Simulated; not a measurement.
# Au3RbSe2, a composed functional: a self-consistent calculation at fixed positions

Program: an electronic-structure code (development build), plane waves with its own PAW datasets. The cell is strained, with displaced atoms. It was generated, and needn't be a real material.

## Input

Lengths are in Å, energies in eV and positions fractional. Keys for the starting density, mixing and convergence are left out.

```yaml
crystal:
  lattice:
    - [6.322252, -0.042679, -0.016425]
    - [-3.198087, 5.427911, -0.004224]
    - [-0.014039, -0.012274, 5.352677]
  atoms:
    - { symbol: Au, position: [0.494413, 0.02826, 0.030372] }
    - { symbol: Au, position: [0.021837, 0.537597, 0.955745] }
    - { symbol: Au, position: [0.456081, 0.470991, 0.994013] }
    - { symbol: Rb, position: [0.014153, 0.982864, 0.517671] }
    - { symbol: Se, position: [0.621061, 0.317276, 0.324136] }
    - { symbol: Se, position: [0.314625, 0.689254, 0.685879] }
kpoints:
  mp_grid: { grid: [4, 4, 4], shift: [0.0, 0.5, 0.0] }
magnetization:
  spin_polarized: false
scf:
  occupations: { method: fermi_dirac, width: 0.0477 }
  lower_state_search: "off"
hamiltonian:
  pseudopotentials: { kind: paw }
  xc:
    exchange: { pbe: { weight: 1.0, kappa: 0.814, mu: 0.1282 } }
    correlation: lda
basis:
  ecutwfc: 420
```

## Result

- Free energy: -53451.3306 eV per cell, -8908.5551 eV per atom (its zero depends on the PAW datasets)
- Energy extrapolated to zero smearing: -53451.3306 eV per cell
- Valence electrons: 98
- k-points at the start of the run: 32
- Spin: not polarised

Electrons near each atom are the smooth valence density's integral over a sphere (radii in Å: Au 1.40, Rb 1.40, Se 1.40). The spheres may overlap, only waves up to 11 Å⁻¹ are summed, and the values aren't ionic charges.

| Atom | Electrons |
|---|---|
| Au 1 | 18.00 |
| Au 2 | 18.00 |
| Au 3 | 17.83 |
| Rb 4 | 7.45 |
| Se 5 | 15.29 |
| Se 6 | 15.42 |

Long-wave Fourier components of the smooth valence density, as the integral over the cell of the density times exp(-iG·r), in electrons:

| h k l | d, Å | Re | Im |
|---|---|---|---|
| 1 -1 0 | 5.490 | -23.9 | -8.18 |
| 1 0 0 | 5.425 | -24.8 | -11.0 |
| 0 1 0 | 5.406 | -20.1 | -1.08 |
| 0 0 1 | 5.353 | 29.1 | 3.08 |
| 1 -1 -1 | 3.837 | 5.87 | 4.47 |
| 1 -1 1 | 3.828 | -31.4 | -4.53 |
| 1 0 -1 | 3.823 | -31.9 | -15.1 |
| 0 1 -1 | 3.812 | 7.58 | 4.17 |
| 1 0 1 | 3.797 | 5.55 | 5.05 |
| 0 1 1 | 3.795 | -36.3 | -7.75 |
| 2 -1 0 | 3.161 | 12.8 | 7.02 |
| 1 -2 0 | 3.150 | 13.7 | 4.45 |
| 1 1 0 | 3.113 | 13.3 | 15.5 |
| 2 -2 0 | 2.745 | 26.4 | 3.34 |

This state isn't known to be the ground state.
